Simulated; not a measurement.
# ZnAgF3, r2SCAN: a self-consistent calculation at fixed positions

Program: an electronic-structure code (development build), plane waves with its own PAW datasets. The cell is strained, with displaced atoms. It was generated, and needn't be a real material.

## Input

Lengths are in Å, energies in eV and positions fractional. Keys for the starting density, mixing and convergence are left out.

```yaml
crystal:
  lattice:
    - [3.887567, -0.025323, -0.021035]
    - [-0.025323, 3.932837, -0.014403]
    - [-0.021035, -0.014403, 3.997627]
  atoms:
    - { symbol: Zn, position: [0.459224, 0.520421, 0.542727] }
    - { symbol: Ag, position: [0.954291, 0.991128, 0.076194] }
    - { symbol: F, position: [0.472098, 0.533989, 0.018125] }
    - { symbol: F, position: [0.965922, 0.467489, 0.443776] }
    - { symbol: F, position: [0.449643, 0.94573, 0.520964] }
kpoints:
  mp_grid: { grid: [5, 5, 5], shift: [0.5, 0.0, 0.5] }
magnetization:
  spin_polarized: false
scf:
  occupations: { method: fermi_dirac }
  lower_state_search: "off"
hamiltonian:
  pseudopotentials: { kind: paw }
  xc: r2scan
basis:
  ecutwfc: 500
```

## Result

- Free energy: -13359.2828 eV per cell, -2671.8566 eV per atom (its zero depends on the PAW datasets)
- Energy extrapolated to zero smearing: -13359.2828 eV per cell
- Valence electrons: 52
- k-points at the start of the run: 63
- Spin: not polarised

Electrons near each atom are the smooth valence density's integral over a sphere (radii in Å: Zn 1.40, Ag 1.40, F 0.96). The spheres may overlap, only waves up to 11 Å⁻¹ are summed, and the values aren't ionic charges.

| Atom | Electrons |
|---|---|
| Zn 1 | 12.49 |
| Ag 2 | 17.75 |
| F 3 | 6.76 |
| F 4 | 6.76 |
| F 5 | 6.84 |

Long-wave Fourier components of the smooth valence density, as its integral over the cell times exp(-iG·r), in electrons:

| h k l | d, Å | Re | Im |
|---|---|---|---|
| 0 0 1 | 3.997 | -1.70 | -6.36 |
| 0 1 0 | 3.933 | -0.83 | 4.14 |
| 1 0 0 | 3.887 | -0.86 | 0.11 |
| 0 1 -1 | 2.814 | 13.7 | 4.63 |
| 1 0 -1 | 2.802 | 10.2 | 14.0 |
| 0 1 1 | 2.793 | 12.8 | -4.70 |
| 1 -1 0 | 2.783 | 13.5 | 7.88 |
| 1 0 1 | 2.772 | 15.3 | -4.58 |
| 1 1 0 | 2.747 | 15.5 | -0.52 |
| 1 -1 -1 | 2.287 | 14.8 | 3.32 |
| 1 -1 1 | 2.281 | 15.7 | -1.14 |
| 1 1 -1 | 2.277 | 12.5 | 8.43 |
| 1 1 1 | 2.251 | 14.3 | 4.40 |
| 0 0 2 | 1.999 | 21.4 | -9.67 |

This state isn't known to be the ground state.
